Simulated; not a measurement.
# Sn4Ir2, BLYP: a self-consistent calculation at fixed positions

Program: an electronic-structure code (development build), plane waves with its own PAW datasets. The cell is a known structure type with other elements put in, at an estimated volume. It was generated, and needn't be a real material.

## Input

Lengths are in Å, energies in eV and positions fractional. Keys for the starting density, mixing and convergence are left out.

```yaml
crystal:
  lattice:
    - [-3.24218571, 3.24218571, 2.86081173]
    - [3.24218571, -3.24218571, 2.86081173]
    - [3.24218571, 3.24218571, -2.86081173]
  atoms:
    - { symbol: Sn, position: [0.6605, 0.1605, 0.821] }
    - { symbol: Sn, position: [0.1605, 0.3395, 0.5] }
    - { symbol: Sn, position: [0.3395, 0.8395, 0.179] }
    - { symbol: Sn, position: [0.8395, 0.6605, 0.5] }
    - { symbol: Ir, position: [0.25, 0.25, 0.0] }
    - { symbol: Ir, position: [0.75, 0.75, 0.0] }
kpoints:
  mp_grid: { grid: [4, 4, 4], shift: [0.0, 0.0, 0.0] }
magnetization:
  spin_polarized: false
scf:
  occupations: { method: fermi_dirac }
  lower_state_search: "off"
hamiltonian:
  pseudopotentials: { kind: paw }
  xc: blyp
basis:
  ecutwfc: 420
```

## Result

- Free energy: -48083.8377 eV per cell, -8013.9730 eV per atom (its zero depends on the PAW datasets)
- Energy extrapolated to zero smearing: -48083.8009 eV per cell
- Valence electrons: 90
- k-points at the start of the run: 13
- Spin: not polarised

Electrons near each atom are the smooth valence density's integral over a sphere (radii in Å: Sn 1.40, Ir 1.40). The spheres may overlap, only waves up to 11 Å⁻¹ are summed, and the values aren't ionic charges.

| Atom | Electrons |
|---|---|
| Sn 1 | 12.35 |
| Sn 2 | 12.35 |
| Sn 3 | 12.35 |
| Sn 4 | 12.35 |
| Ir 5 | 16.07 |
| Ir 6 | 16.07 |

Long-wave Fourier components of the smooth valence density, as the integral over the cell of the density times exp(-iG·r), in electrons:

| h k l | d, Å | Re | Im |
|---|---|---|---|
| 0 0 1 | 4.585 | 14.6 | 0.00 |
| 1 -1 0 | 4.585 | 14.6 | 0.00 |
| 1 -1 1 | 3.242 | 6.58 | 0.00 |
| 1 -1 -1 | 3.242 | 6.58 | 0.00 |
| 1 1 -1 | 2.861 | 12.1 | 0.00 |
| 0 1 -2 | 2.587 | -21.7 | 0.00 |
| 1 0 1 | 2.587 | -21.7 | 0.00 |
| 0 1 1 | 2.587 | 21.7 | 0.00 |
| 1 0 -2 | 2.587 | 21.7 | 0.00 |
| 1 -2 0 | 2.587 | -21.7 | 0.00 |
| 1 -2 1 | 2.587 | 21.7 | 0.00 |
| 2 -1 0 | 2.587 | 21.7 | 0.00 |
| 2 -1 -1 | 2.587 | -21.7 | 0.00 |
| 0 2 -1 | 2.427 | -23.2 | 0.00 |

This state isn't known to be the ground state.
